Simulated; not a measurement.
# Pb2Cu2Bi2O2, LDA with spin-orbit coupling: a self-consistent calculation at fixed positions

Program: an electronic-structure code (development build), plane waves with its own PAW datasets. The cell is a known structure type with other elements put in, at an estimated volume. It was generated, and needn't be a real material.

## Input

Lengths are in Å, energies in eV and positions fractional. Keys for the starting density, mixing and convergence are left out.

```yaml
crystal:
  lattice:
    - [3.930299, 0.0, 0.0]
    - [0.0, 3.930299, 0.0]
    - [0.0, 0.0, 10.929015]
  atoms:
    - { symbol: Pb, position: [0.25, 0.25, 0.8912] }
    - { symbol: Pb, position: [0.75, 0.75, 0.1088] }
    - { symbol: Cu, position: [0.25, 0.25, 0.3447] }
    - { symbol: Cu, position: [0.75, 0.75, 0.6553] }
    - { symbol: Bi, position: [0.25, 0.25, 0.596] }
    - { symbol: Bi, position: [0.75, 0.75, 0.404] }
    - { symbol: O, position: [0.75, 0.25, 0.0] }
    - { symbol: O, position: [0.25, 0.75, 0.0] }
kpoints:
  mp_grid: { grid: [5, 5, 2], shift: [0.5, 0.5, 0.5] }
magnetization:
  noncollinear: true
  spin_orbit: true
scf:
  occupations: { method: cold, width: 0.0341 }
hamiltonian:
  pseudopotentials: { kind: paw_fr }
  xc: lda
basis:
  ecutwfc: 420
```

## Result

- Free energy: -61748.6579 eV per cell, -7718.5822 eV per atom (its zero depends on the PAW datasets)
- Energy extrapolated to zero smearing: -61748.6581 eV per cell
- Valence electrons: 108
- k-points at the start of the run: 6
- Spin: spinor wavefunctions, with every site's spin moment under 0.01 μB

Electrons near each atom are the smooth valence density's integral over a sphere (radii in Å: Pb 1.40, Cu 1.40, Bi 1.40, O 0.95). The spheres may overlap, only waves up to 11 Å⁻¹ are summed, and the values aren't ionic charges.

| Atom | Electrons |
|---|---|
| Pb 1 | 12.08 |
| Pb 2 | 12.08 |
| Cu 3 | 18.35 |
| Cu 4 | 18.35 |
| Bi 5 | 12.86 |
| Bi 6 | 12.86 |
| O 7 | 5.60 |
| O 8 | 5.60 |

Long-wave Fourier components of the smooth valence density, as its integral over the cell times exp(-iG·r), in electrons:

| h k l | d, Å | Re | Im |
|---|---|---|---|
| 0 0 1 | 10.929 | -11.9 | 0.00 |
| 0 0 2 | 5.465 | 11.3 | 0.00 |
| 0 1 1 | 3.698 | -3.78 | 0.00 |
| 0 1 -1 | 3.698 | 3.78 | 0.00 |
| 1 0 1 | 3.698 | -3.78 | 0.00 |
| 1 0 -1 | 3.698 | 3.78 | 0.00 |
| 0 0 3 | 3.643 | 36.9 | 0.00 |
| 0 1 2 | 3.191 | 27.7 | 0.00 |
| 0 1 -2 | 3.191 | -27.7 | 0.00 |
| 1 0 2 | 3.191 | 27.7 | 0.00 |
| 1 0 -2 | 3.191 | -27.7 | 0.00 |
| 1 1 0 | 2.779 | -47.7 | 0.00 |
| 1 -1 0 | 2.779 | 47.7 | 0.00 |
| 0 0 4 | 2.732 | -34.9 | 0.00 |

This state isn't known to be the ground state.
